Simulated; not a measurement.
# Pr3Pb2Mo10, PBE: a self-consistent calculation at fixed positions

Program: an electronic-structure code (development build), plane waves with its own PAW datasets. The cell is a crystal's, with a point defect. It was generated, and needn't be a real material.

## Input

Lengths are in Å, energies in eV and positions fractional. Keys for the starting density, mixing and convergence are left out.

```yaml
crystal:
  lattice:
    - [4.636804, 0.002989, -0.093534]
    - [2.312833, -8.571029, -0.163822]
    - [0.191191, -0.128429, -9.293267]
  atoms:
    - { symbol: Pr, position: [0.219743, 0.594139, 0.25381] }
    - { symbol: Pr, position: [0.98594, 0.008579, 0.99519] }
    - { symbol: Pr, position: [0.007155, 0.997494, 0.498768] }
    - { symbol: Pb, position: [0.436724, 0.103816, 0.749964] }
    - { symbol: Pb, position: [0.54512, 0.896358, 0.253187] }
    - { symbol: Mo, position: [0.187171, 0.624458, 0.894834] }
    - { symbol: Mo, position: [0.813155, 0.370933, 0.397563] }
    - { symbol: Mo, position: [0.809033, 0.372214, 0.112701] }
    - { symbol: Mo, position: [0.189446, 0.634479, 0.606964] }
    - { symbol: Mo, position: [0.347324, 0.317615, 0.983549] }
    - { symbol: Mo, position: [0.649618, 0.685955, 0.478228] }
    - { symbol: Mo, position: [0.654112, 0.689957, 0.015752] }
    - { symbol: Mo, position: [0.337689, 0.317085, 0.516297] }
    - { symbol: Mo, position: [0.619598, 0.791269, 0.748446] }
    - { symbol: Mo, position: [0.388405, 0.21005, 0.252833] }
kpoints:
  mp_grid: { grid: [4, 2, 2], shift: [0.0, 0.0, 0.5] }
magnetization:
  spin_polarized: false
scf:
  occupations: { method: fermi_dirac }
  lower_state_search: "off"
hamiltonian:
  pseudopotentials: { kind: paw }
  xc: pbe
basis:
  ecutwfc: 420
```

## Result

- Free energy: -94166.2968 eV per cell, -6277.7531 eV per atom (its zero depends on the PAW datasets)
- Energy extrapolated to zero smearing: -94165.4465 eV per cell
- Valence electrons: 207
- k-points at the start of the run: 8
- Spin: not polarised

Electrons near each atom are the smooth valence density's integral over a sphere (radii in Å: Pr 1.40, Pb 1.40, Mo 1.40). The spheres may overlap, only waves up to 11 Å⁻¹ are summed, and the values aren't ionic charges.

| Atom | Electrons |
|---|---|
| Pr 1 | 10.45 |
| Pr 2 | 10.33 |
| Pr 3 | 10.34 |
| Pb 4 | 12.29 |
| Pb 5 | 12.34 |
| Mo 6 | 12.58 |
| Mo 7 | 12.66 |
| Mo 8 | 12.61 |
| Mo 9 | 12.60 |
| Mo 10 | 12.62 |
| Mo 11 | 12.71 |
| Mo 12 | 12.68 |
| Mo 13 | 12.66 |
| Mo 14 | 12.53 |
| Mo 15 | 12.57 |

Long-wave Fourier components of the smooth valence density, as its integral over the cell times exp(-iG·r), in electrons:

| h k l | d, Å | Re | Im |
|---|---|---|---|
| 0 0 1 | 9.285 | -1.29 | -12.0 |
| 0 1 0 | 8.570 | -15.8 | 6.38 |
| 0 1 1 | 6.386 | -20.2 | 8.61 |
| 0 1 -1 | 6.213 | 19.9 | -9.87 |
| 0 0 2 | 4.642 | 17.8 | 2.16 |
| 1 0 0 | 4.476 | -24.4 | -9.06 |
| 1 1 0 | 4.471 | -21.8 | 7.15 |
| 0 2 0 | 4.285 | -23.4 | -7.06 |
| 0 1 2 | 4.130 | -20.0 | -4.05 |
| 1 1 1 | 4.104 | -14.0 | -1.78 |
| 1 0 1 | 4.083 | 11.8 | 1.14 |
| 0 1 -2 | 4.036 | -19.3 | -4.17 |
| 1 0 -1 | 3.982 | -11.9 | 1.74 |
| 1 1 -1 | 3.957 | 13.3 | 4.98 |

This state isn't known to be the ground state.
